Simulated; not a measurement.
# Li4Cl4, r2SCAN: a self-consistent calculation at fixed positions

Program: an electronic-structure code (development build), plane waves with its own PAW datasets. The cell is a known structure type with other elements put in, at an estimated volume, with no exact symmetry. It was generated, and needn't be a real material.

## Input

Lengths are in Å, energies in eV and positions fractional. Keys for the starting density, mixing and convergence are left out.

```yaml
crystal:
  lattice:
    - [-2.57575208, -0.00896497, 2.56857911]
    - [2.56357243, -5.14167049, 2.5743304]
    - [2.60330424, 5.16347136, 2.57820132]
  atoms:
    - { symbol: Li, position: [0.925689, 0.973759, 0.005201] }
    - { symbol: Li, position: [0.030974, 0.495906, 0.507353] }
    - { symbol: Li, position: [0.452889, 0.007965, 0.460565] }
    - { symbol: Li, position: [0.488361, 0.542593, 0.033924] }
    - { symbol: Cl, position: [0.983064, 0.261511, 0.782907] }
    - { symbol: Cl, position: [0.994491, 0.754875, 0.250779] }
    - { symbol: Cl, position: [0.492382, 0.294693, 0.263983] }
    - { symbol: Cl, position: [0.566976, 0.73311, 0.751716] }
kpoints:
  mp_grid: { grid: [5, 3, 3], shift: [0.5, 0.5, 0.0] }
magnetization:
  spin_polarized: false
scf:
  occupations: { method: fermi_dirac, width: 0.0182 }
  lower_state_search: "off"
hamiltonian:
  pseudopotentials: { kind: paw }
  xc: r2scan
basis:
  ecutwfc: 500
```

## Result

- Free energy: -5170.6597 eV per cell, -646.3325 eV per atom (its zero depends on the PAW datasets)
- Energy extrapolated to zero smearing: -5170.6597 eV per cell
- Valence electrons: 40
- k-points at the start of the run: 23
- Spin: not polarised

Electrons near each atom are the smooth valence density's integral over a sphere (radii in Å: Li 1.40, Cl 1.28). The spheres may overlap, only waves up to 11 Å⁻¹ are summed, and the values aren't ionic charges.

| Atom | Electrons |
|---|---|
| Li 1 | 2.76 |
| Li 2 | 2.74 |
| Li 3 | 2.57 |
| Li 4 | 2.81 |
| Cl 5 | 6.26 |
| Cl 6 | 6.32 |
| Cl 7 | 6.29 |
| Cl 8 | 6.30 |

Long-wave Fourier components of the smooth valence density, as its integral over the cell times exp(-iG·r), in electrons:

| h k l | d, Å | Re | Im |
|---|---|---|---|
| 0 0 1 | 5.972 | 0.79 | -1.07 |
| 0 1 0 | 5.938 | -2.53 | 0.99 |
| 0 1 -1 | 5.152 | -0.03 | 0.40 |
| 0 1 1 | 3.648 | 0.40 | 0.59 |
| 1 0 0 | 3.638 | 0.21 | 2.05 |
| 0 1 -2 | 3.115 | -0.80 | -1.27 |
| 1 0 -1 | 3.114 | 2.87 | 0.65 |
| 1 1 0 | 3.103 | -0.50 | 0.70 |
| 1 -1 0 | 3.101 | 2.67 | 0.59 |
| 0 2 -1 | 3.101 | -3.08 | 0.82 |
| 1 0 1 | 3.100 | -1.36 | 2.79 |
| 0 0 2 | 2.986 | -6.93 | 2.02 |
| 1 1 -1 | 2.978 | -6.95 | 1.67 |
| 0 2 0 | 2.969 | -6.50 | 1.47 |

This state isn't known to be the ground state.
